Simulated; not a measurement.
# PdGa, a composed functional: a self-consistent calculation at fixed positions

Program: an electronic-structure code (development build), plane waves with its own PAW datasets. The cell is a known structure type with other elements put in, then strained and with its atoms displaced. It was generated, and needn't be a real material.

## Input

Lengths are in Å, energies in eV and positions fractional. Keys for the starting density, mixing and convergence are left out.

```yaml
crystal:
  lattice:
    - [3.910348, -0.004847, 0.010952]
    - [-0.004847, 3.964733, 0.009299]
    - [0.010952, 0.009299, 3.923496]
  atoms:
    - { symbol: Pd, position: [0.928611, 0.064571, 0.996297] }
    - { symbol: Ga, position: [0.547728, 0.46255, 0.512984] }
kpoints:
  mp_grid: { grid: [5, 5, 5], shift: [0.0, 0.0, 0.0] }
magnetization:
  spin_polarized: false
scf:
  occupations: { method: fermi_dirac }
  lower_state_search: "off"
hamiltonian:
  pseudopotentials: { kind: paw }
  xc: { exchange: r2scan, correlation: pbe }
basis:
  ecutwfc: 500
```

## Result

- Free energy: -10772.7862 eV per cell, -5386.3931 eV per atom (its zero depends on the PAW datasets)
- Energy extrapolated to zero smearing: -10772.7620 eV per cell
- Valence electrons: 31
- k-points at the start of the run: 63
- Spin: not polarised

Electrons near each atom are the smooth valence density's integral over a sphere (radii in Å: Pd 1.40, Ga 1.40). The spheres may overlap, only waves up to 11 Å⁻¹ are summed, and the values aren't ionic charges.

| Atom | Electrons |
|---|---|
| Pd 1 | 16.90 |
| Ga 2 | 11.45 |

Long-wave Fourier components of the smooth valence density, as the integral over the cell of the density times exp(-iG·r), in electrons:

| h k l | d, Å | Re | Im |
|---|---|---|---|
| 0 1 0 | 3.965 | 2.84 | -7.92 |
| 0 0 1 | 3.923 | 3.72 | 1.16 |
| 1 0 0 | 3.910 | 2.73 | 9.05 |
| 0 1 1 | 2.795 | 18.8 | -2.80 |
| 1 -1 0 | 2.788 | 14.6 | 3.92 |
| 0 1 -1 | 2.782 | 18.2 | -1.90 |
| 1 1 0 | 2.781 | 19.6 | -0.09 |
| 1 0 1 | 2.777 | 17.7 | 1.80 |
| 1 0 -1 | 2.762 | 18.3 | 2.65 |
| 1 1 1 | 2.276 | 1.36 | 1.71 |
| 1 -1 1 | 2.273 | -0.53 | 11.3 |
| 1 -1 -1 | 2.272 | -0.85 | 9.92 |
| 1 1 -1 | 2.261 | 1.26 | 0.05 |
| 0 2 0 | 1.982 | 11.3 | -2.24 |

This state isn't known to be the ground state.
